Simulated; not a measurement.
# GeCs2F6, PBE: a self-consistent calculation at fixed positions

Program: an electronic-structure code (development build), plane waves with its own PAW datasets. The cell matches entry 1010286 of the Crystallography Open Database, at 1.031 times its volume per atom.

## Input

Lengths are in Å, energies in eV and positions fractional. Keys for the starting density, mixing and convergence are left out.

```yaml
crystal:
  lattice:
    - [0.0, 4.540636, 4.540636]
    - [4.540636, 0.0, 4.540636]
    - [4.540636, 4.540636, 0.0]
  atoms:
    - { symbol: Ge, position: [0.0, 0.0, 0.0] }
    - { symbol: Cs, position: [0.25, 0.25, 0.25] }
    - { symbol: Cs, position: [0.75, 0.75, 0.75] }
    - { symbol: F, position: [0.8, 0.2, 0.2] }
    - { symbol: F, position: [0.2, 0.8, 0.2] }
    - { symbol: F, position: [0.2, 0.8, 0.8] }
    - { symbol: F, position: [0.8, 0.2, 0.8] }
    - { symbol: F, position: [0.2, 0.2, 0.8] }
    - { symbol: F, position: [0.8, 0.8, 0.2] }
kpoints:
  mp_grid: { grid: [4, 4, 4], shift: [0.0, 0.0, 0.0] }
magnetization:
  spin_polarized: false
scf:
  occupations: { method: fermi_dirac }
  lower_state_search: "off"
hamiltonian:
  pseudopotentials: { kind: paw }
  xc: pbe
basis:
  ecutwfc: 420
```

## Result

- Free energy: -20494.9489 eV per cell, -2277.2165 eV per atom (its zero depends on the PAW datasets)
- Energy extrapolated to zero smearing: -20494.9489 eV per cell
- Valence electrons: 74
- k-points at the start of the run: 8
- Spin: not polarised

Electrons near each atom are the smooth valence density's integral over a sphere (radii in Å: Ge 1.40, Cs 1.40, F 0.96). The spheres may overlap, only waves up to 11 Å⁻¹ are summed, and the values aren't ionic charges.

| Atom | Electrons |
|---|---|
| Ge 1 | 15.15 |
| Cs 2 | 6.70 |
| Cs 3 | 6.70 |
| F 4 | 6.74 |
| F 5 | 6.74 |
| F 6 | 6.74 |
| F 7 | 6.74 |
| F 8 | 6.74 |
| F 9 | 6.74 |

Long-wave Fourier components of the smooth valence density, as its integral over the cell times exp(-iG·r), in electrons:

| h k l | d, Å | Re | Im |
|---|---|---|---|
| 0 0 1 | 5.243 | 23.9 | 0.00 |
| 0 1 0 | 5.243 | 23.9 | 0.00 |
| 1 0 0 | 5.243 | 23.9 | 0.00 |
| 1 1 1 | 5.243 | 23.9 | 0.00 |
| 0 1 1 | 4.541 | 15.7 | 0.00 |
| 1 0 1 | 4.541 | 15.7 | 0.00 |
| 1 1 0 | 4.541 | 15.7 | 0.00 |
| 0 1 -1 | 3.211 | 9.53 | 0.00 |
| 1 0 -1 | 3.211 | 9.53 | 0.00 |
| 1 1 2 | 3.211 | 9.53 | 0.00 |
| 1 -1 0 | 3.211 | 9.53 | 0.00 |
| 1 2 1 | 3.211 | 9.53 | 0.00 |
| 2 1 1 | 3.211 | 9.53 | 0.00 |
| 0 1 2 | 2.738 | 6.95 | 0.00 |

This state isn't known to be the ground state.
